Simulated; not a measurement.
# Ca2Mo2Br8, a composed functional: a self-consistent calculation at fixed positions

Program: an electronic-structure code (development build), plane waves with its own PAW datasets. The cell is a known structure type with other elements put in, then strained and with its atoms displaced. It was generated, and needn't be a real material.

## Input

Lengths are in Å, energies in eV and positions fractional. Keys for the starting density, mixing and convergence are left out.

```yaml
crystal:
  lattice:
    - [0.035525, 6.670436, 0.026151]
    - [6.711018, 0.035525, 0.065595]
    - [3.301515, 3.324374, -7.575545]
  atoms:
    - { symbol: Ca, position: [0.870366, 0.599695, 0.738164] }
    - { symbol: Ca, position: [0.147027, 0.422397, 0.24691] }
    - { symbol: Mo, position: [0.336525, 0.131568, 0.759794] }
    - { symbol: Mo, position: [0.6024, 0.875146, 0.278565] }
    - { symbol: Br, position: [0.174357, 0.336364, 0.605506] }
    - { symbol: Br, position: [0.873116, 0.182919, 0.080471] }
    - { symbol: Br, position: [0.683891, 0.07343, 0.597383] }
    - { symbol: Br, position: [0.577078, 0.72658, 0.097836] }
    - { symbol: Br, position: [0.795529, 0.658954, 0.436715] }
    - { symbol: Br, position: [0.172359, 0.792541, 0.915677] }
    - { symbol: Br, position: [0.303665, 0.965505, 0.404653] }
    - { symbol: Br, position: [0.458726, 0.297614, 0.916226] }
kpoints:
  mp_grid: { grid: [3, 3, 3], shift: [0.0, 0.5, 0.0] }
magnetization:
  spin_polarized: false
scf:
  occupations: { method: fermi_dirac, width: 0.0154 }
  lower_state_search: "off"
hamiltonian:
  pseudopotentials: { kind: paw }
  xc: { exchange: b88, correlation: lda }
basis:
  ecutwfc: 420
```

## Result

- Free energy: -36403.0540 eV per cell, -3033.5878 eV per atom (its zero depends on the PAW datasets)
- Energy extrapolated to zero smearing: -36403.0538 eV per cell
- Valence electrons: 104
- k-points at the start of the run: 14
- Spin: not polarised

Electrons near each atom are the smooth valence density's integral over a sphere (radii in Å: Ca 1.40, Mo 1.40, Br 1.40). The spheres may overlap, only waves up to 11 Å⁻¹ are summed, and the values aren't ionic charges.

| Atom | Electrons |
|---|---|
| Ca 1 | 8.36 |
| Ca 2 | 8.31 |
| Mo 3 | 13.32 |
| Mo 4 | 13.41 |
| Br 5 | 6.52 |
| Br 6 | 6.24 |
| Br 7 | 6.27 |
| Br 8 | 6.38 |
| Br 9 | 6.32 |
| Br 10 | 6.40 |
| Br 11 | 6.57 |
| Br 12 | 6.25 |

Long-wave Fourier components of the smooth valence density, as its integral over the cell times exp(-iG·r), in electrons:

| h k l | d, Å | Re | Im |
|---|---|---|---|
| 0 0 1 | 7.620 | -1.52 | 1.31 |
| 0 1 0 | 6.185 | 8.65 | -0.37 |
| 1 0 0 | 6.127 | -9.07 | -3.04 |
| 0 1 1 | 6.098 | 13.0 | -3.13 |
| 1 0 1 | 6.094 | 8.52 | 0.87 |
| 1 1 1 | 4.755 | 9.64 | 1.11 |
| 1 -1 0 | 4.706 | -1.14 | 0.74 |
| 0 1 -1 | 4.088 | -15.4 | -0.75 |
| 1 1 0 | 4.069 | -34.1 | -2.95 |
| 1 0 -1 | 4.056 | -10.1 | -6.18 |
| 1 0 2 | 4.027 | 12.4 | -0.73 |
| 1 -1 1 | 4.018 | 33.2 | 2.68 |
| 0 1 2 | 4.013 | -9.65 | 4.65 |
| 1 1 2 | 4.000 | 31.2 | 0.18 |

This state isn't known to be the ground state.
